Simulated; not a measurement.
# CsO2, PBE: a self-consistent calculation at fixed positions

Program: an electronic-structure code (development build), plane waves with its own PAW datasets. The cell matches entry 1537129 of the Crystallography Open Database, at 0.983 times its volume per atom.

## Input

Lengths are in Å, energies in eV and positions fractional. Keys for the starting density, mixing and convergence are left out.

```yaml
crystal:
  lattice:
    - [-2.22591328, 2.22591328, 3.65433608]
    - [2.22591328, -2.22591328, 3.65433608]
    - [2.22591328, 2.22591328, -3.65433608]
  atoms:
    - { symbol: Cs, position: [0.0, 0.0, 0.0] }
    - { symbol: O, position: [0.4189, 0.4189, 0.0] }
    - { symbol: O, position: [0.5811, 0.5811, 0.0] }
kpoints:
  mp_grid: { grid: [5, 5, 6], shift: [0.0, 0.0, 0.0] }
magnetization:
  spin_polarized: false
scf:
  occupations: { method: fermi_dirac, width: 0.1269 }
  lower_state_search: "off"
hamiltonian:
  pseudopotentials: { kind: paw }
  xc: pbe
basis:
  ecutwfc: 420
```

## Result

- Free energy: -6802.5964 eV per cell, -2267.5321 eV per atom (its zero depends on the PAW datasets)
- Energy extrapolated to zero smearing: -6802.4803 eV per cell
- Valence electrons: 21
- k-points at the start of the run: 48
- Spin: not polarised

Electrons near each atom are the smooth valence density's integral over a sphere (radii in Å: Cs 1.40, O 0.95). The spheres may overlap, only waves up to 11 Å⁻¹ are summed, and the values aren't ionic charges.

| Atom | Electrons |
|---|---|
| Cs 1 | 6.70 |
| O 2 | 6.14 |
| O 3 | 6.14 |

Long-wave Fourier components of the smooth valence density, as its integral over the cell times exp(-iG·r), in electrons:

| h k l | d, Å | Re | Im |
|---|---|---|---|
| 0 1 0 | 3.802 | -4.18 | 0.00 |
| 0 1 -1 | 3.802 | -4.18 | 0.00 |
| 1 0 0 | 3.802 | -4.18 | 0.00 |
| 1 0 -1 | 3.802 | -4.18 | 0.00 |
| 1 1 -1 | 3.654 | 9.01 | 0.00 |
| 0 0 1 | 3.148 | 12.3 | 0.00 |
| 1 -1 0 | 3.148 | 12.3 | 0.00 |
| 0 2 -1 | 2.385 | 5.23 | 0.00 |
| 1 1 0 | 2.385 | 5.23 | 0.00 |
| 1 1 -2 | 2.385 | 5.23 | 0.00 |
| 2 0 -1 | 2.385 | 5.23 | 0.00 |
| 1 -1 1 | 2.226 | 7.74 | 0.00 |
| 1 -1 -1 | 2.226 | 7.74 | 0.00 |
| 1 2 -2 | 2.137 | 1.04 | 0.00 |

This state isn't known to be the ground state.
